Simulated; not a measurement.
# PaO2, a composed functional: a self-consistent calculation at fixed positions

Program: an electronic-structure code (development build), plane waves with its own PAW datasets. The cell is strained, with displaced atoms. It was generated, and needn't be a real material.

## Input

Lengths are in Å, energies in eV and positions fractional. Keys for the starting density, mixing and convergence are left out.

```yaml
crystal:
  lattice:
    - [0.019623, 2.730011, 2.724168]
    - [2.727713, 0.012783, 2.731008]
    - [2.741922, 2.75106, -0.001426]
  atoms:
    - { symbol: Pa, position: [0.98774, 0.023304, 0.015691] }
    - { symbol: O, position: [0.274519, 0.220952, 0.263065] }
    - { symbol: O, position: [0.765915, 0.799646, 0.742393] }
kpoints:
  mp_grid: { grid: [6, 6, 6], shift: [0.5, 0.5, 0.0] }
magnetization:
  spin_polarized: false
scf:
  occupations: { method: cold, width: 0.137 }
  lower_state_search: "off"
hamiltonian:
  pseudopotentials: { kind: paw }
  xc: { exchange: { b88: 0.59, rpw86: 0.41 }, correlation: lyp }
basis:
  ecutwfc: 420
```

## Result

- Free energy: -14847.4777 eV per cell, -4949.1592 eV per atom (its zero depends on the PAW datasets)
- Energy extrapolated to zero smearing: -14847.4779 eV per cell
- Valence electrons: 25
- k-points at the start of the run: 108
- Spin: not polarised

Electrons near each atom are the smooth valence density's integral over a sphere (radii in Å: Pa 1.40, O 0.95). The spheres may overlap, only waves up to 11 Å⁻¹ are summed, and the values aren't ionic charges.

| Atom | Electrons |
|---|---|
| Pa 1 | 9.83 |
| O 2 | 5.80 |
| O 3 | 5.79 |

Long-wave Fourier components of the smooth valence density, as the integral over the cell of the density times exp(-iG·r), in electrons:

| h k l | d, Å | Re | Im |
|---|---|---|---|
| 0 0 1 | 3.165 | 4.59 | -0.50 |
| 1 1 1 | 3.163 | 3.72 | -0.57 |
| 0 1 0 | 3.143 | 7.39 | -0.90 |
| 1 0 0 | 3.133 | 4.87 | 0.43 |
| 1 0 1 | 2.734 | -4.40 | 1.14 |
| 1 1 0 | 2.728 | -4.17 | 1.31 |
| 0 1 1 | 2.725 | -4.48 | -0.29 |
| 1 1 2 | 1.942 | 7.21 | -1.72 |
| 0 1 -1 | 1.934 | 7.08 | -0.34 |
| 1 2 1 | 1.930 | 6.60 | -1.92 |
| 2 1 1 | 1.928 | 6.94 | -2.05 |
| 1 0 -1 | 1.926 | 7.24 | -0.39 |
| 1 -1 0 | 1.918 | 6.97 | -0.04 |
| 1 0 2 | 1.655 | 1.34 | -0.20 |

This state isn't known to be the ground state.
